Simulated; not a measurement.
# NiF6Rh, r2SCAN: a self-consistent calculation at fixed positions

Program: an electronic-structure code (development build), plane waves with its own PAW datasets. The cell is a known structure type with other elements put in, at an estimated volume. It was generated, and needn't be a real material.

## Input

Lengths are in Å, energies in eV and positions fractional. Keys for the starting density, mixing and convergence are left out.

```yaml
crystal:
  lattice:
    - [4.90374791, 0.0, 0.0]
    - [-2.45187345, 4.24677425, 0.0]
    - [-2.45187345, 1.41559108, 4.53571802]
  atoms:
    - { symbol: Ni, position: [0.5, 0.5, 0.5] }
    - { symbol: F, position: [0.242, 0.118, 0.751] }
    - { symbol: F, position: [0.882, 0.373, 0.751] }
    - { symbol: F, position: [0.627, 0.758, 0.751] }
    - { symbol: F, position: [0.758, 0.882, 0.249] }
    - { symbol: F, position: [0.118, 0.627, 0.249] }
    - { symbol: F, position: [0.373, 0.242, 0.249] }
    - { symbol: Rh, position: [0.0, 0.0, 0.0] }
kpoints:
  mp_grid: { grid: [5, 5, 4], shift: [0.0, 0.0, 0.5] }
magnetization:
  spin_polarized: false
scf:
  occupations: { method: cold, width: 0.0303 }
  lower_state_search: "off"
hamiltonian:
  pseudopotentials: { kind: paw }
  xc: r2scan
basis:
  ecutwfc: 500
```

## Result

- Free energy: -17115.6010 eV per cell, -2139.4501 eV per atom (its zero depends on the PAW datasets)
- Energy extrapolated to zero smearing: -17115.5989 eV per cell
- Valence electrons: 77
- k-points at the start of the run: 50
- Spin: not polarised

Electrons near each atom are the smooth valence density's integral over a sphere (radii in Å: Ni 1.38, F 0.96, Rh 1.40). The spheres may overlap, only waves up to 11 Å⁻¹ are summed, and the values aren't ionic charges.

| Atom | Electrons |
|---|---|
| Ni 1 | 17.90 |
| F 2 | 6.76 |
| F 3 | 6.76 |
| F 4 | 6.76 |
| F 5 | 6.76 |
| F 6 | 6.76 |
| F 7 | 6.76 |
| Rh 8 | 17.26 |

Long-wave Fourier components of the smooth valence density, as its integral over the cell times exp(-iG·r), in electrons:

| h k l | d, Å | Re | Im |
|---|---|---|---|
| 0 0 1 | 4.536 | -1.86 | 0.00 |
| 0 1 0 | 4.054 | -1.19 | 0.00 |
| 1 0 0 | 4.054 | -1.20 | 0.00 |
| 1 -1 -1 | 4.054 | -1.20 | 0.00 |
| 0 1 1 | 3.603 | 30.7 | 0.00 |
| 1 0 -1 | 3.603 | 30.7 | 0.00 |
| 1 -1 0 | 3.603 | 30.7 | 0.00 |
| 0 1 -1 | 2.655 | 18.0 | 0.00 |
| 1 -1 -2 | 2.655 | 18.0 | 0.00 |
| 1 0 1 | 2.655 | 18.0 | 0.00 |
| 1 1 0 | 2.452 | 7.17 | 0.00 |
| 1 -2 -1 | 2.452 | 7.17 | 0.00 |
| 2 -1 -1 | 2.452 | 7.17 | 0.00 |
| 0 1 2 | 2.291 | -4.29 | 0.00 |

This state isn't known to be the ground state.
